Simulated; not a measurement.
# Au2Sc2O3, a composed functional: a self-consistent calculation at fixed positions

Program: an electronic-structure code (development build), plane waves with its own PAW datasets. The cell is a crystal's, with a point defect. It was generated, and needn't be a real material.

## Input

Lengths are in Å, energies in eV and positions fractional. Keys for the starting density, mixing and convergence are left out.

```yaml
crystal:
  lattice:
    - [1.615903, 2.856287, 0.018969]
    - [-1.672858, 2.88917, -0.012619]
    - [0.120416, 0.013975, 12.540036]
  atoms:
    - { symbol: Au, position: [0.353654, 0.441551, 0.253148] }
    - { symbol: Au, position: [0.708791, 0.654666, 0.747246] }
    - { symbol: Sc, position: [0.092721, 0.906615, 0.991908] }
    - { symbol: Sc, position: [0.070008, 0.965847, 0.507234] }
    - { symbol: O, position: [0.389254, 0.316485, 0.091039] }
    - { symbol: O, position: [0.712929, 0.699834, 0.551168] }
    - { symbol: O, position: [0.398517, 0.274293, 0.415337] }
kpoints:
  mp_grid: { grid: [6, 6, 2], shift: [0.0, 0.5, 0.0] }
magnetization:
  spin_polarized: false
scf:
  occupations: { method: fermi_dirac }
  lower_state_search: "off"
hamiltonian:
  pseudopotentials: { kind: paw }
  xc: { exchange: rpw86, correlation: none }
basis:
  ecutwfc: 420
```

## Result

- Free energy: -32159.1150 eV per cell, -4594.1593 eV per atom (its zero depends on the PAW datasets)
- Energy extrapolated to zero smearing: -32159.0728 eV per cell
- Valence electrons: 78
- k-points at the start of the run: 36
- Spin: not polarised

Electrons near each atom are the smooth valence density's integral over a sphere (radii in Å: Au 1.40, Sc 1.40, O 0.95). The spheres may overlap, only waves up to 11 Å⁻¹ are summed, and the values aren't ionic charges.

| Atom | Electrons |
|---|---|
| Au 1 | 17.75 |
| Au 2 | 17.57 |
| Sc 3 | 9.46 |
| Sc 4 | 10.33 |
| O 5 | 5.64 |
| O 6 | 5.82 |
| O 7 | 5.68 |

Long-wave Fourier components of the smooth valence density, as its integral over the cell times exp(-iG·r), in electrons:

| h k l | d, Å | Re | Im |
|---|---|---|---|
| 0 0 1 | 12.538 | -6.49 | -3.32 |
| 0 0 2 | 6.269 | -5.52 | -3.29 |
| 0 0 3 | 4.179 | -2.21 | -3.91 |
| 0 0 4 | 3.135 | 33.0 | -4.11 |
| 0 1 0 | 2.878 | -9.61 | 5.89 |
| 1 1 0 | 2.872 | 0.65 | 6.55 |
| 1 0 0 | 2.829 | -6.89 | -4.85 |
| 0 1 -1 | 2.815 | 18.6 | -6.90 |
| 1 1 1 | 2.801 | 28.1 | -5.61 |
| 1 1 -1 | 2.798 | -19.2 | 12.8 |
| 0 1 1 | 2.796 | -19.0 | 3.73 |
| 1 0 1 | 2.771 | -21.9 | 2.62 |
| 1 0 -1 | 2.749 | 23.5 | -12.1 |
| 0 1 -2 | 2.631 | 20.7 | -2.38 |

This state isn't known to be the ground state.
